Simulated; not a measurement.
# La2S2O2Ag, r2SCAN: a self-consistent calculation at fixed positions

Program: an electronic-structure code (development build), plane waves with its own PAW datasets. The cell is a crystal's, with a point defect. It was generated, and needn't be a real material.

## Input

Lengths are in Å, energies in eV and positions fractional. Keys for the starting density, mixing and convergence are left out.

```yaml
crystal:
  lattice:
    - [3.945143, -0.010548, 0.083621]
    - [-0.010548, 3.922819, -0.043277]
    - [0.186342, -0.096439, 8.726131]
  atoms:
    - { symbol: La, position: [0.247149, 0.251655, 0.131669] }
    - { symbol: La, position: [0.725747, 0.739347, 0.860599] }
    - { symbol: S, position: [0.180808, 0.237839, 0.705459] }
    - { symbol: S, position: [0.75834, 0.746632, 0.294215] }
    - { symbol: O, position: [0.748361, 0.236301, 0.996134] }
    - { symbol: O, position: [0.249253, 0.765791, 0.003411] }
    - { symbol: Ag, position: [0.286994, 0.741489, 0.50111] }
kpoints:
  mp_grid: { grid: [5, 5, 2], shift: [0.0, 0.5, 0.5] }
magnetization:
  spin_polarized: false
scf:
  occupations: { method: fermi_dirac }
  lower_state_search: "off"
hamiltonian:
  pseudopotentials: { kind: paw }
  xc: r2scan
total_charge: 2
basis:
  ecutwfc: 500
```

## Result

- Free energy: -23110.0499 eV per cell, -3301.4357 eV per atom (its zero depends on the PAW datasets)
- Energy extrapolated to zero smearing: -23109.9253 eV per cell
- Valence electrons: 63
- k-points at the start of the run: 25
- Spin: not polarised

Electrons near each atom are the smooth valence density's integral over a sphere (radii in Å: La 1.40, S 1.32, O 0.95, Ag 1.40). The spheres may overlap, only waves up to 11 Å⁻¹ are summed, and the values aren't ionic charges.

| Atom | Electrons |
|---|---|
| La 1 | 8.30 |
| La 2 | 8.27 |
| S 3 | 5.00 |
| S 4 | 4.97 |
| O 5 | 5.71 |
| O 6 | 5.74 |
| Ag 7 | 17.70 |

Long-wave Fourier components of the smooth valence density, as its integral over the cell times exp(-iG·r), in electrons:

| h k l | d, Å | Re | Im |
|---|---|---|---|
| 0 0 1 | 8.719 | 3.32 | 0.44 |
| 0 0 2 | 4.359 | 17.5 | -0.29 |
| 1 0 0 | 3.942 | -2.45 | -13.9 |
| 0 1 0 | 3.922 | -0.07 | 14.5 |
| 1 0 1 | 3.651 | 0.36 | 13.9 |
| 0 1 -1 | 3.607 | 2.75 | -14.3 |
| 0 1 1 | 3.548 | -0.01 | -14.0 |
| 1 0 -1 | 3.536 | 4.18 | 12.7 |
| 1 0 2 | 2.988 | -14.9 | -13.9 |
| 0 1 -2 | 2.948 | 9.94 | 12.3 |
| 0 0 3 | 2.906 | -6.26 | -0.19 |
| 0 1 2 | 2.884 | -9.31 | 11.5 |
| 1 0 -2 | 2.864 | 6.61 | -11.3 |
| 1 -1 0 | 2.787 | -8.82 | 4.24 |

This state isn't known to be the ground state.
